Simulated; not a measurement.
# P4B4Tb2, a composed functional: a self-consistent calculation at fixed positions

Program: an electronic-structure code (development build), plane waves with its own PAW datasets. The cell is a known structure type with other elements put in, at an estimated volume. It was generated, and needn't be a real material.

## Input

Lengths are in Å, energies in eV and positions fractional. Keys for the starting density, mixing and convergence are left out.

```yaml
crystal:
  lattice:
    - [5.914531, 0.0, 0.0]
    - [0.0, 5.914531, 0.0]
    - [0.0, 0.0, 3.963785]
  atoms:
    - { symbol: P, position: [0.1626, 0.6626, 0.5] }
    - { symbol: P, position: [0.3374, 0.1626, 0.5] }
    - { symbol: P, position: [0.8374, 0.3374, 0.5] }
    - { symbol: P, position: [0.6626, 0.8374, 0.5] }
    - { symbol: B, position: [0.3622, 0.8622, 0.5] }
    - { symbol: B, position: [0.1378, 0.3622, 0.5] }
    - { symbol: B, position: [0.6378, 0.1378, 0.5] }
    - { symbol: B, position: [0.8622, 0.6378, 0.5] }
    - { symbol: Tb, position: [0.0, 0.0, 0.0] }
    - { symbol: Tb, position: [0.5, 0.5, 0.0] }
kpoints:
  mp_grid: { grid: [3, 3, 5], shift: [0.0, 0.0, 0.0] }
magnetization:
  spin_polarized: false
scf:
  occupations: { method: cold, width: 0.0431 }
hamiltonian:
  pseudopotentials: { kind: paw }
  xc: { exchange: r2scan, correlation: pbe }
basis:
  ecutwfc: 500
```

## Result

- Free energy: -23562.9032 eV per cell, -2356.2903 eV per atom (its zero depends on the PAW datasets)
- Energy extrapolated to zero smearing: -23562.9025 eV per cell
- Valence electrons: 70
- k-points at the start of the run: 23 (the crystal's symmetry wasn't imposed)
- Spin: not polarised

Electrons near each atom are the smooth valence density's integral over a sphere (radii in Å: P 1.39, B 1.15, Tb 1.40). The spheres may overlap, only waves up to 11 Å⁻¹ are summed, and the values aren't ionic charges.

| Atom | Electrons |
|---|---|
| P 1 | 5.86 |
| P 2 | 5.86 |
| P 3 | 5.86 |
| P 4 | 5.86 |
| B 5 | 3.83 |
| B 6 | 3.83 |
| B 7 | 3.83 |
| B 8 | 3.83 |
| Tb 9 | 16.88 |
| Tb 10 | 16.88 |

Long-wave Fourier components of the smooth valence density, as its integral over the cell times exp(-iG·r), in electrons:

| h k l | d, Å | Re | Im |
|---|---|---|---|
| 1 1 0 | 4.182 | 21.7 | 0.00 |
| 1 -1 0 | 4.182 | 21.7 | 0.00 |
| 0 0 1 | 3.964 | 8.76 | 0.00 |
| 0 1 1 | 3.293 | 0.02 | 0.00 |
| 0 1 -1 | 3.293 | -0.02 | 0.00 |
| 1 0 1 | 3.293 | 0.02 | 0.00 |
| 1 0 -1 | 3.293 | -0.02 | 0.00 |
| 0 2 0 | 2.957 | 18.8 | 0.00 |
| 2 0 0 | 2.957 | 18.8 | 0.00 |
| 1 1 1 | 2.877 | 26.5 | 0.00 |
| 1 1 -1 | 2.877 | 26.5 | 0.00 |
| 1 -1 1 | 2.877 | 26.5 | 0.00 |
| 1 -1 -1 | 2.877 | 26.5 | 0.00 |
| 1 2 0 | 2.645 | -0.34 | 0.00 |

This state isn't known to be the ground state.
